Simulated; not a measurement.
# CoO2H2, r2SCANh: a self-consistent calculation at fixed positions

Program: an electronic-structure code (development build), plane waves with its own PAW datasets. The cell is strained, with displaced atoms. It was generated, and needn't be a real material.

## Input

Lengths are in Å, energies in eV and positions fractional. Keys for the starting density, mixing and convergence are left out.

```yaml
crystal:
  lattice:
    - [3.196299, -0.027364, 0.128381]
    - [-1.621847, 2.787481, -0.075649]
    - [0.187494, -0.019324, 4.772453]
  atoms:
    - { symbol: Co, position: [0.045079, 0.047617, 0.999497] }
    - { symbol: O, position: [0.337118, 0.659881, 0.224837] }
    - { symbol: O, position: [0.674521, 0.363149, 0.778746] }
    - { symbol: H, position: [0.28475, 0.645178, 0.413741] }
    - { symbol: H, position: [0.682727, 0.301821, 0.570217] }
kpoints:
  mp_grid: { grid: [4, 4, 3], shift: [0, 0, 0] }
magnetization:
  spin_polarized: false
scf:
  occupations: { method: fermi_dirac }
hamiltonian:
  pseudopotentials: { kind: paw }
  xc: r2scanh
basis:
  ecutwfc: 500
```

## Result

The hybrid ran on the mesh above. Its free energy and density were then corrected to a 7×6×4 mesh, by adding the change that an r2SCAN run showed between the two meshes.

- Free energy: -6297.3108 eV per cell, -1259.4622 eV per atom (its zero depends on the PAW datasets)
- Valence electrons: 31
- k-points at the start of the run: 26
- Spin: not polarised

Electrons near each atom are the smooth valence density's integral over a sphere (radii in Å: Co 1.39, O 0.95, H 0.66). The spheres may overlap, only waves up to 11 Å⁻¹ are summed, and the values aren't ionic charges.

| Atom | Electrons |
|---|---|
| Co 1 | 16.54 |
| O 2 | 5.92 |
| O 3 | 5.82 |
| H 4 | 1.24 |
| H 5 | 0.96 |

Long-wave Fourier components of the smooth valence density, as the integral over the cell of the density times exp(-iG·r), in electrons:

| h k l | d, Å | Re | Im |
|---|---|---|---|
| 0 0 1 | 4.761 | 15.3 | -0.05 |
| 1 -1 0 | 2.784 | 7.90 | 0.13 |
| 0 1 0 | 2.773 | 5.99 | -3.24 |
| 1 0 0 | 2.745 | 7.08 | -3.26 |
| 1 -1 1 | 2.484 | 18.4 | 0.37 |
| 1 0 1 | 2.447 | 3.36 | -2.78 |
| 0 1 -1 | 2.404 | 3.83 | -2.95 |
| 0 1 1 | 2.389 | 16.4 | -3.52 |
| 0 0 2 | 2.381 | 4.19 | 0.28 |
| 1 -1 -1 | 2.331 | 3.96 | -0.23 |
| 1 0 -1 | 2.314 | 16.6 | -3.19 |
| 1 -1 2 | 1.878 | 12.2 | 0.20 |
| 1 0 2 | 1.859 | 10.0 | -2.45 |
| 0 1 -2 | 1.813 | 10.3 | -2.74 |

This state isn't known to be the ground state. Spin polarisation was switched off, and a magnetic state may lie much lower.
